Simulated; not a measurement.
# Ir3O9, PBE: a self-consistent calculation at fixed positions

Program: an electronic-structure code (development build), plane waves with its own PAW datasets. The cell is a known structure type with other elements put in, then strained and with its atoms displaced. It was generated, and needn't be a real material.

## Input

Lengths are in Å, energies in eV and positions fractional. Keys for the starting density, mixing and convergence are left out.

```yaml
crystal:
  lattice:
    - [3.336915, 6.395609, -0.234706]
    - [-3.507303, 6.493982, -0.226106]
    - [-0.004595, -0.142139, 3.727534]
  atoms:
    - { symbol: Ir, position: [0.515905, 0.500871, 0.99675] }
    - { symbol: Ir, position: [0.508891, 0.996674, 0.038447] }
    - { symbol: Ir, position: [0.015008, 0.49715, 0.038555] }
    - { symbol: O, position: [0.50736, 0.471034, 0.503395] }
    - { symbol: O, position: [0.495434, 0.990228, 0.49643] }
    - { symbol: O, position: [0.021177, 0.490157, 0.474068] }
    - { symbol: O, position: [0.195355, 0.214163, 0.99853] }
    - { symbol: O, position: [0.785725, 0.435637, 0.983537] }
    - { symbol: O, position: [0.594733, 0.187805, 0.002095] }
    - { symbol: O, position: [0.82324, 0.772147, 0.002717] }
    - { symbol: O, position: [0.204564, 0.584876, 0.011484] }
    - { symbol: O, position: [0.429726, 0.782145, 0.00963] }
kpoints:
  mp_grid: { grid: [3, 3, 5], shift: [0.5, 0.0, 0.5] }
magnetization:
  spin_polarized: false
scf:
  occupations: { method: fermi_dirac }
  lower_state_search: "off"
hamiltonian:
  pseudopotentials: { kind: paw }
  xc: pbe
basis:
  ecutwfc: 420
```

## Result

- Free energy: -40893.0221 eV per cell, -3407.7518 eV per atom (its zero depends on the PAW datasets)
- Energy extrapolated to zero smearing: -40892.8978 eV per cell
- Valence electrons: 105
- k-points at the start of the run: 23
- Spin: not polarised

Electrons near each atom are the smooth valence density's integral over a sphere (radii in Å: Ir 1.40, O 0.95). The spheres may overlap, only waves up to 11 Å⁻¹ are summed, and the values aren't ionic charges.

| Atom | Electrons |
|---|---|
| Ir 1 | 17.38 |
| Ir 2 | 17.26 |
| Ir 3 | 18.49 |
| O 4 | 5.76 |
| O 5 | 5.84 |
| O 6 | 5.98 |
| O 7 | 5.90 |
| O 8 | 5.88 |
| O 9 | 5.68 |
| O 10 | 5.93 |
| O 11 | 5.76 |
| O 12 | 5.77 |

Long-wave Fourier components of the smooth valence density, as its integral over the cell times exp(-iG·r), in electrons:

| h k l | d, Å | Re | Im |
|---|---|---|---|
| 1 1 0 | 6.429 | -24.7 | 0.90 |
| 0 1 0 | 6.111 | -24.5 | 0.14 |
| 1 0 0 | 5.972 | -22.4 | 0.79 |
| 0 0 1 | 3.720 | 48.5 | -6.29 |
| 1 2 0 | 3.679 | -19.1 | -0.04 |
| 2 1 0 | 3.588 | -20.3 | 5.21 |
| 1 -1 0 | 3.421 | -19.2 | 0.65 |
| 1 1 -1 | 3.328 | -10.1 | -6.61 |
| 0 1 -1 | 3.223 | -10.2 | 1.68 |
| 2 2 0 | 3.215 | 30.7 | -2.83 |
| 1 0 -1 | 3.212 | -6.57 | 2.27 |
| 0 1 1 | 3.134 | -8.63 | 1.90 |
| 1 1 1 | 3.122 | -7.68 | 5.52 |
| 1 0 1 | 3.105 | -8.23 | 0.97 |

This state isn't known to be the ground state.
